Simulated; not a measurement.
# O2Ho2S, a composed functional: a self-consistent calculation at fixed positions

Program: an electronic-structure code (development build), plane waves with its own PAW datasets. The cell is a known structure type with other elements put in, at an estimated volume. It was generated, and needn't be a real material.

## Input

Lengths are in Å, energies in eV and positions fractional. Keys for the starting density, mixing and convergence are left out.

```yaml
crystal:
  lattice:
    - [1.881313, 3.258528, 0.0]
    - [-1.881313, 3.258528, 0.0]
    - [0.0, 0.0, 6.494328]
  atoms:
    - { symbol: O, position: [0.6667, 0.6666, 0.627] }
    - { symbol: O, position: [0.3333, 0.3334, 0.373] }
    - { symbol: Ho, position: [0.6667, 0.6666, 0.2803], spin: 4.0 }
    - { symbol: Ho, position: [0.3333, 0.3334, 0.7197], spin: 4.0 }
    - { symbol: S, position: [0.0, 0.0, 0.0] }
kpoints:
  mp_grid: { grid: [3, 3, 2], shift: [0, 0, 0] }
magnetization:
  spin_polarized: true
scf:
  occupations: { method: gaussian, width: 0.0119 }
hamiltonian:
  pseudopotentials: { kind: paw }
  xc:
    exchange: hjs_pbesol
    correlation: pbesol
    exx: { coeff: 0.234, omega: 0.206 }
basis:
  ecutwfc: 420
```

## Result

The hybrid ran on the mesh above. Its free energy and density were then corrected to a 6×6×3 mesh, by adding the change that a PBEsol run showed between the two meshes.

- Free energy: -24498.1314 eV per cell, -4899.6263 eV per atom (its zero depends on the PAW datasets)
- Valence electrons: 60
- Spin: collinear
- Total spin moment of the cell: about 8.0 μB

Electrons near each atom are the smooth valence density's integral over a sphere (radii in Å: O 0.95, Ho 1.40, S 1.32). The spheres may overlap, only waves up to 11 Å⁻¹ are summed, and the values aren't ionic charges. The spin moments are the program's own, from other spheres that don't overlap.

| Atom | Electrons | Spin moment, μB |
|---|---|---|
| O 1 | 5.77 | -0.01 |
| O 2 | 5.77 | -0.01 |
| Ho 3 | 18.91 | 3.95 |
| Ho 4 | 18.91 | 3.95 |
| S 5 | 5.49 | 0.00 |

Long-wave Fourier components of the smooth valence density, as its integral over the cell times exp(-iG·r), in electrons:

| h k l | d, Å | Re | Im |
|---|---|---|---|
| 0 0 1 | 6.494 | -9.87 | 0.00 |
| 0 1 0 | 3.259 | -16.0 | 0.00 |
| 1 0 0 | 3.259 | -16.0 | 0.00 |
| 1 1 0 | 3.259 | -16.0 | 0.00 |
| 0 0 2 | 3.247 | -23.4 | 0.00 |
| 0 1 1 | 2.913 | 25.0 | 0.00 |
| 0 1 -1 | 2.913 | -8.53 | 0.00 |
| 1 0 1 | 2.913 | 25.0 | 0.00 |
| 1 0 -1 | 2.913 | -8.54 | 0.00 |
| 1 1 1 | 2.913 | -8.54 | 0.00 |
| 1 1 -1 | 2.913 | 25.0 | 0.00 |
| 0 1 2 | 2.300 | 10.9 | 0.00 |
| 0 1 -2 | 2.300 | 12.2 | 0.00 |
| 1 0 2 | 2.300 | 10.9 | 0.00 |

This state isn't known to be the ground state. An open f shell has many self-consistent states, and a run often ends in a higher one.
